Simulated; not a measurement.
# In4Ni2S8, LDA: a self-consistent calculation at fixed positions

Program: an electronic-structure code (development build), plane waves with its own PAW datasets. The cell is strained, with displaced atoms. It was generated, and needn't be a real material.

## Input

Lengths are in Å, energies in eV and positions fractional. Keys for the starting density, mixing and convergence are left out.

```yaml
crystal:
  lattice:
    - [-0.164731, 5.440234, 5.483691]
    - [5.432793, -0.029733, 5.348692]
    - [5.326599, 5.199042, 0.076461]
  atoms:
    - { symbol: In, position: [0.626278, 0.624341, 0.623666] }
    - { symbol: In, position: [0.118543, 0.632456, 0.626961] }
    - { symbol: In, position: [0.619102, 0.624245, 0.12246] }
    - { symbol: In, position: [0.629246, 0.125637, 0.625752] }
    - { symbol: Ni, position: [0.008093, 0.002092, 0.994203] }
    - { symbol: Ni, position: [0.250341, 0.247438, 0.244958] }
    - { symbol: S, position: [0.378133, 0.383366, 0.383495] }
    - { symbol: S, position: [0.400088, 0.864711, 0.868295] }
    - { symbol: S, position: [0.394326, 0.378951, 0.845539] }
    - { symbol: S, position: [0.868423, 0.402026, 0.864118] }
    - { symbol: S, position: [0.850763, 0.383695, 0.375776] }
    - { symbol: S, position: [0.86379, 0.869077, 0.864111] }
    - { symbol: S, position: [0.383638, 0.847499, 0.384817] }
    - { symbol: S, position: [0.865855, 0.861171, 0.413035] }
kpoints:
  mp_grid: { grid: [3, 3, 3], shift: [0.5, 0.5, 0.5] }
magnetization:
  spin_polarized: false
scf:
  occupations: { method: fermi_dirac }
  lower_state_search: "off"
hamiltonian:
  pseudopotentials: { kind: paw }
  xc: lda
basis:
  ecutwfc: 420
```

## Result

- Free energy: -40335.0479 eV per cell, -2881.0749 eV per atom (its zero depends on the PAW datasets)
- Energy extrapolated to zero smearing: -40334.7843 eV per cell
- Valence electrons: 136
- k-points at the start of the run: 14
- Spin: not polarised

Electrons near each atom are the smooth valence density's integral over a sphere (radii in Å: In 1.40, Ni 1.38, S 1.32). The spheres may overlap, only waves up to 11 Å⁻¹ are summed, and the values aren't ionic charges.

| Atom | Electrons |
|---|---|
| In 1 | 11.51 |
| In 2 | 11.51 |
| In 3 | 11.51 |
| In 4 | 11.52 |
| Ni 5 | 17.09 |
| Ni 6 | 17.14 |
| S 7 | 5.23 |
| S 8 | 5.27 |
| S 9 | 5.26 |
| S 10 | 5.27 |
| S 11 | 5.25 |
| S 12 | 5.28 |
| S 13 | 5.26 |
| S 14 | 5.29 |

Long-wave Fourier components of the smooth valence density, as its integral over the cell times exp(-iG·r), in electrons:

| h k l | d, Å | Re | Im |
|---|---|---|---|
| 1 0 0 | 6.433 | -1.24 | 0.98 |
| 0 1 0 | 6.220 | -0.83 | 1.38 |
| 1 1 1 | 6.178 | -2.17 | -1.93 |
| 0 0 1 | 6.059 | -0.73 | 2.30 |
| 0 1 1 | 5.457 | -0.74 | -0.27 |
| 1 1 0 | 5.375 | 0.58 | -1.29 |
| 1 0 1 | 5.327 | -1.85 | -0.67 |
| 1 -1 0 | 3.910 | 30.3 | -1.36 |
| 2 1 1 | 3.859 | 30.0 | -1.39 |
| 1 0 -1 | 3.847 | 30.2 | -2.58 |
| 1 2 1 | 3.811 | 29.9 | 0.65 |
| 1 1 2 | 3.720 | 29.9 | 0.31 |
| 0 1 -1 | 3.712 | 29.9 | -1.80 |
| 1 -1 -1 | 3.346 | 24.8 | 24.4 |

This state isn't known to be the ground state.
